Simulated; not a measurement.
# C3SH6, PBE: a self-consistent calculation at fixed positions

Program: an electronic-structure code (development build), plane waves with its own PAW datasets. The system is an isolated atom, molecule or cluster in a periodic box.

## Input

Lengths are in Å, energies in eV and positions fractional. Keys for the starting density, mixing and convergence are left out.

```yaml
crystal:
  lattice:
    - [10.779103, 0.0, 0.0]
    - [0.0, 10.945297, 0.0]
    - [0.0, 0.0, 10.385588]
  atoms:
    - { symbol: C, position: [0.488351387, 0.460167839, 0.437978568] }
    - { symbol: C, position: [0.426386193, 0.435454963, 0.566294103] }
    - { symbol: C, position: [0.537152937, 0.587524535, 0.434310546] }
    - { symbol: S, position: [0.653817665, 0.623921832, 0.515987261] }
    - { symbol: H, position: [0.415156695, 0.448478723, 0.359299343] }
    - { symbol: H, position: [0.558471131, 0.395633303, 0.418737847] }
    - { symbol: H, position: [0.346182335, 0.496503613, 0.574806621] }
    - { symbol: H, position: [0.395171923, 0.340925882, 0.56237095] }
    - { symbol: H, position: [0.49098931, 0.448386558, 0.640700657] }
    - { symbol: H, position: [0.487307046, 0.659074118, 0.380767178] }
kpoints:
  mp_grid: { grid: [1, 1, 1], shift: [0.0, 0.0, 0.0] }
magnetization:
  spin_polarized: false
scf:
  occupations: { method: fixed }
  lower_state_search: "off"
hamiltonian:
  pseudopotentials: { kind: paw }
  xc: pbe
basis:
  ecutwfc: 420
```

## Result

- Free energy: -1750.1667 eV per cell, -175.0167 eV per atom (its zero depends on the PAW datasets)
- Valence electrons: 24
- k-points at the start of the run: 1
- Spin: not polarised

Electrons near each atom are the smooth valence density's integral over a sphere (radii in Å: C 1.06, S 1.32, H 0.66). The spheres may overlap, only waves up to 11 Å⁻¹ are summed, and the values aren't ionic charges.

| Atom | Electrons |
|---|---|
| C 1 | 4.71 |
| C 2 | 4.69 |
| C 3 | 4.48 |
| S 4 | 5.73 |
| H 5 | 0.83 |
| H 6 | 0.92 |
| H 7 | 0.87 |
| H 8 | 0.88 |
| H 9 | 0.93 |
| H 10 | 0.86 |

Long-wave Fourier components of the smooth valence density, as its integral over the cell times exp(-iG·r), in electrons:

| h k l | d, Å | Re | Im |
|---|---|---|---|
| 0 1 0 | 10.945 | -19.1 | 2.32 |
| 1 0 0 | 10.779 | -19.1 | 2.01 |
| 0 0 1 | 10.386 | -20.6 | -1.11 |
| 1 1 0 | 7.680 | 10.8 | -1.60 |
| 1 -1 0 | 7.680 | 20.2 | 0.10 |
| 0 1 1 | 7.534 | 17.5 | -1.38 |
| 0 1 -1 | 7.534 | 15.2 | -3.16 |
| 1 0 1 | 7.479 | 17.1 | -0.59 |
| 1 0 -1 | 7.479 | 15.4 | -3.70 |
| 1 1 1 | 6.175 | -10.8 | 0.05 |
| 1 1 -1 | 6.175 | -7.01 | 3.60 |
| 1 -1 1 | 6.175 | -16.9 | -0.62 |
| 1 -1 -1 | 6.175 | -17.9 | 0.77 |
| 0 2 0 | 5.473 | 8.70 | -1.53 |

This state isn't known to be the ground state.
